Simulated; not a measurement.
# YAg, a composed functional: a self-consistent calculation at fixed positions

Program: an electronic-structure code (development build), plane waves with its own PAW datasets. The cell is a known structure type with other elements put in, at an estimated volume. It was generated, and needn't be a real material.

## Input

Lengths are in Å, energies in eV and positions fractional. Keys for the starting density, mixing and convergence are left out.

```yaml
crystal:
  lattice:
    - [3.528405, 0.0, 0.0]
    - [0.0, 3.528405, 0.0]
    - [0.0, 0.0, 3.528405]
  atoms:
    - { symbol: "Y", position: [0.5, 0.5, 0.5] }
    - { symbol: Ag, position: [0.0, 0.0, 0.0] }
kpoints:
  mp_grid: { grid: [3, 3, 3], shift: [0, 0, 0] }
magnetization:
  spin_polarized: false
scf:
  occupations: { method: fermi_dirac }
hamiltonian:
  pseudopotentials: { kind: paw }
  xc:
    exchange: hjs_pbesol
    correlation: pbesol
    exx: { coeff: 0.195, omega: 0.278 }
basis:
  ecutwfc: 420
```

## Result

The hybrid ran on the mesh above. Its free energy and density were then corrected to a 5×5×5 mesh, by adding the change that a PBEsol run showed between the two meshes.

- Free energy: -11348.3316 eV per cell, -5674.1658 eV per atom (its zero depends on the PAW datasets)
- Valence electrons: 30
- k-points at the start of the run: 4
- Spin: not polarised

Electrons near each atom are the smooth valence density's integral over a sphere (radii in Å: Y 1.40, Ag 1.40). The spheres may overlap, only waves up to 11 Å⁻¹ are summed, and the values aren't ionic charges.

| Atom | Electrons |
|---|---|
| Y 1 | 8.88 |
| Ag 2 | 18.24 |

Long-wave Fourier components of the smooth valence density, as its integral over the cell times exp(-iG·r), in electrons:

| h k l | d, Å | Re | Im |
|---|---|---|---|
| 0 0 1 | 3.528 | 7.89 | 0.00 |
| 0 1 0 | 3.528 | 7.89 | 0.00 |
| 1 0 0 | 3.528 | 7.89 | 0.00 |
| 0 1 1 | 2.495 | 14.9 | 0.00 |
| 0 1 -1 | 2.495 | 14.9 | 0.00 |
| 1 0 1 | 2.495 | 14.9 | 0.00 |
| 1 0 -1 | 2.495 | 14.9 | 0.00 |
| 1 1 0 | 2.495 | 14.9 | 0.00 |
| 1 -1 0 | 2.495 | 14.9 | 0.00 |
| 1 1 1 | 2.037 | 5.45 | 0.00 |
| 1 1 -1 | 2.037 | 5.45 | 0.00 |
| 1 -1 1 | 2.037 | 5.45 | 0.00 |
| 1 -1 -1 | 2.037 | 5.45 | 0.00 |
| 0 0 2 | 1.764 | 8.95 | 0.00 |

This state isn't known to be the ground state.
